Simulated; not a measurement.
# Br2O2Sc2, r2SCAN: a self-consistent calculation at fixed positions

Program: an electronic-structure code (development build), plane waves with its own PAW datasets. The cell matches entry 2206575 of the Crystallography Open Database, at 1.007 times its volume per atom.

## Input

Lengths are in Å, energies in eV and positions fractional. Keys for the starting density, mixing and convergence are left out.

```yaml
crystal:
  lattice:
    - [3.558912, 0.0, 0.0]
    - [0.0, 3.963668, 0.0]
    - [0.0, 0.0, 8.720612]
  atoms:
    - { symbol: Br, position: [0.25, 0.25, 0.16758] }
    - { symbol: Br, position: [0.75, 0.75, 0.83242] }
    - { symbol: O, position: [0.75, 0.75, 0.4679] }
    - { symbol: O, position: [0.25, 0.25, 0.5321] }
    - { symbol: Sc, position: [0.75, 0.25, 0.39341] }
    - { symbol: Sc, position: [0.25, 0.75, 0.60659] }
kpoints:
  mp_grid: { grid: [5, 5, 2], shift: [0.5, 0.0, 0.5] }
magnetization:
  spin_polarized: false
scf:
  occupations: { method: fermi_dirac }
  lower_state_search: "off"
hamiltonian:
  pseudopotentials: { kind: paw }
  xc: r2scan
basis:
  ecutwfc: 500
```

## Result

- Free energy: -11017.2317 eV per cell, -1836.2053 eV per atom (its zero depends on the PAW datasets)
- Energy extrapolated to zero smearing: -11017.2317 eV per cell
- Valence electrons: 48
- k-points at the start of the run: 9
- Spin: not polarised

Electrons near each atom are the smooth valence density's integral over a sphere (radii in Å: Br 1.40, O 0.95, Sc 1.40). The spheres may overlap, only waves up to 11 Å⁻¹ are summed, and the values aren't ionic charges.

| Atom | Electrons |
|---|---|
| Br 1 | 6.15 |
| Br 2 | 6.15 |
| O 3 | 5.79 |
| O 4 | 5.79 |
| Sc 5 | 9.80 |
| Sc 6 | 9.80 |

Long-wave Fourier components of the smooth valence density, as the integral over the cell of the density times exp(-iG·r), in electrons:

| h k l | d, Å | Re | Im |
|---|---|---|---|
| 0 0 1 | 8.721 | -20.8 | 0.00 |
| 0 0 2 | 4.360 | 8.71 | 0.00 |
| 0 1 1 | 3.608 | -13.5 | 0.00 |
| 0 1 -1 | 3.608 | 13.5 | 0.00 |
| 1 0 1 | 3.295 | 4.28 | 0.00 |
| 1 0 -1 | 3.295 | -4.28 | 0.00 |
| 0 1 2 | 2.933 | 3.82 | 0.00 |
| 0 1 -2 | 2.933 | -3.82 | 0.00 |
| 0 0 3 | 2.907 | -7.69 | 0.00 |
| 1 0 2 | 2.757 | -18.8 | 0.00 |
| 1 0 -2 | 2.757 | 18.8 | 0.00 |
| 1 1 0 | 2.648 | -1.55 | 0.00 |
| 1 -1 0 | 2.648 | 1.55 | 0.00 |
| 1 1 1 | 2.534 | -2.42 | 0.00 |

This state isn't known to be the ground state.
